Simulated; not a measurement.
# Hg2S2GeLiAl, r2SCAN: a self-consistent calculation at fixed positions

Program: an electronic-structure code (development build), plane waves with its own PAW datasets. The cell is a stack of two films. It was generated, and needn't be a real material.

## Input

Lengths are in Å, energies in eV and positions fractional. Keys for the starting density, mixing and convergence are left out.

```yaml
crystal:
  lattice:
    - [4.21694, -0.048739, -0.032386]
    - [2.06626, 3.601055, 0.007917]
    - [-0.082017, 0.070504, 10.623155]
  atoms:
    - { symbol: Hg, position: [0.603507, 0.523123, 0.1049] }
    - { symbol: Hg, position: [0.919847, 0.84695, 0.420246] }
    - { symbol: S, position: [0.90424, 0.857521, 0.18005] }
    - { symbol: S, position: [0.284558, 0.174624, 0.494248] }
    - { symbol: Ge, position: [0.185566, 0.165394, 0.944813] }
    - { symbol: Li, position: [0.17913, 0.125828, 0.71412] }
    - { symbol: Al, position: [0.90778, 0.776406, 0.835218] }
kpoints:
  mp_grid: { grid: [5, 5, 2], shift: [0.0, 0.0, 0.5] }
magnetization:
  spin_polarized: false
scf:
  occupations: { method: fermi_dirac }
  lower_state_search: "off"
hamiltonian:
  pseudopotentials: { kind: paw }
  xc: r2scan
basis:
  ecutwfc: 500
```

## Result

- Free energy: -34515.1694 eV per cell, -4930.7385 eV per atom (its zero depends on the PAW datasets)
- Energy extrapolated to zero smearing: -34515.1257 eV per cell
- Valence electrons: 72
- k-points at the start of the run: 25
- Spin: not polarised

Electrons near each atom are the smooth valence density's integral over a sphere (radii in Å: Hg 1.40, S 1.32, Ge 1.40, Li 1.40, Al 1.40). The spheres may overlap, only waves up to 11 Å⁻¹ are summed, and the values aren't ionic charges.

| Atom | Electrons |
|---|---|
| Hg 1 | 18.62 |
| Hg 2 | 18.61 |
| S 3 | 5.37 |
| S 4 | 5.33 |
| Ge 5 | 12.95 |
| Li 6 | 2.83 |
| Al 7 | 1.91 |

Long-wave Fourier components of the smooth valence density, as its integral over the cell times exp(-iG·r), in electrons:

| h k l | d, Å | Re | Im |
|---|---|---|---|
| 0 0 1 | 10.621 | 8.47 | -16.6 |
| 0 0 2 | 5.311 | 21.5 | 3.02 |
| 1 0 0 | 3.681 | 9.17 | 2.90 |
| 0 1 0 | 3.624 | 4.72 | 3.52 |
| 1 1 0 | 3.608 | 1.01 | -3.21 |
| 0 0 3 | 3.541 | -7.43 | -18.8 |
| 1 0 -1 | 3.500 | -28.3 | -4.98 |
| 1 0 1 | 3.457 | 1.09 | -2.34 |
| 0 1 1 | 3.444 | -1.00 | -6.23 |
| 1 1 -1 | 3.423 | -3.72 | -15.0 |
| 0 1 -1 | 3.417 | -26.2 | -18.0 |
| 1 1 1 | 3.410 | 11.3 | -34.4 |
| 1 0 -2 | 3.054 | -4.96 | -23.8 |
| 0 1 2 | 3.012 | 2.69 | 16.4 |

This state isn't known to be the ground state.
